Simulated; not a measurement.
# NOH, revPBE: a self-consistent calculation at fixed positions

Program: an electronic-structure code (development build), plane waves with its own PAW datasets. The system is an isolated atom, molecule or cluster in a periodic box.

## Input

Lengths are in Å, energies in eV and positions fractional. Keys for the starting density, mixing and convergence are left out.

```yaml
crystal:
  lattice:
    - [8.516548, 0.0, 0.0]
    - [0.0, 9.046671, 0.0]
    - [0.0, 0.0, 7.580551]
  atoms:
    - { symbol: "N", position: [0.443684624, 0.472345874, 0.511415228] }
    - { symbol: O, position: [0.565112372, 0.409403831, 0.509631434] }
    - { symbol: H, position: [0.434887628, 0.590596169, 0.488584772] }
kpoints:
  mp_grid: { grid: [1, 1, 1], shift: [0.0, 0.0, 0.0] }
magnetization:
  spin_polarized: false
scf:
  occupations: { method: fermi_dirac }
  lower_state_search: "off"
hamiltonian:
  pseudopotentials: { kind: paw }
  xc: revpbe
basis:
  ecutwfc: 420
```

## Result

- Free energy: -966.4923 eV per cell, -322.1641 eV per atom (its zero depends on the PAW datasets)
- Energy extrapolated to zero smearing: -966.4839 eV per cell
- Valence electrons: 12
- k-points at the start of the run: 1
- Spin: not polarised

Electrons near each atom are the smooth valence density's integral over a sphere (radii in Å: N 1.02, O 0.95, H 0.66). The spheres may overlap, only waves up to 11 Å⁻¹ are summed, and the values aren't ionic charges.

| Atom | Electrons |
|---|---|
| N 1 | 5.67 |
| O 2 | 5.99 |
| H 3 | 0.87 |

Long-wave Fourier components of the smooth valence density, as its integral over the cell times exp(-iG·r), in electrons:

| h k l | d, Å | Re | Im |
|---|---|---|---|
| 0 1 0 | 9.047 | -10.3 | -3.59 |
| 1 0 0 | 8.517 | -10.5 | 0.31 |
| 0 0 1 | 7.581 | -11.2 | 0.65 |
| 1 1 0 | 6.201 | 10.0 | 3.09 |
| 1 -1 0 | 6.201 | 7.95 | -3.16 |
| 0 1 1 | 5.810 | 9.96 | 2.82 |
| 0 1 -1 | 5.810 | 9.38 | 3.94 |
| 1 0 1 | 5.662 | 9.82 | -0.88 |
| 1 0 -1 | 5.662 | 9.84 | 0.24 |
| 1 1 1 | 4.800 | -9.72 | -2.37 |
| 1 1 -1 | 4.800 | -9.19 | -3.40 |
| 1 -1 1 | 4.800 | -7.22 | 3.46 |
| 1 -1 -1 | 4.800 | -7.71 | 2.55 |
| 0 2 0 | 4.523 | 6.29 | 5.52 |

This state isn't known to be the ground state.
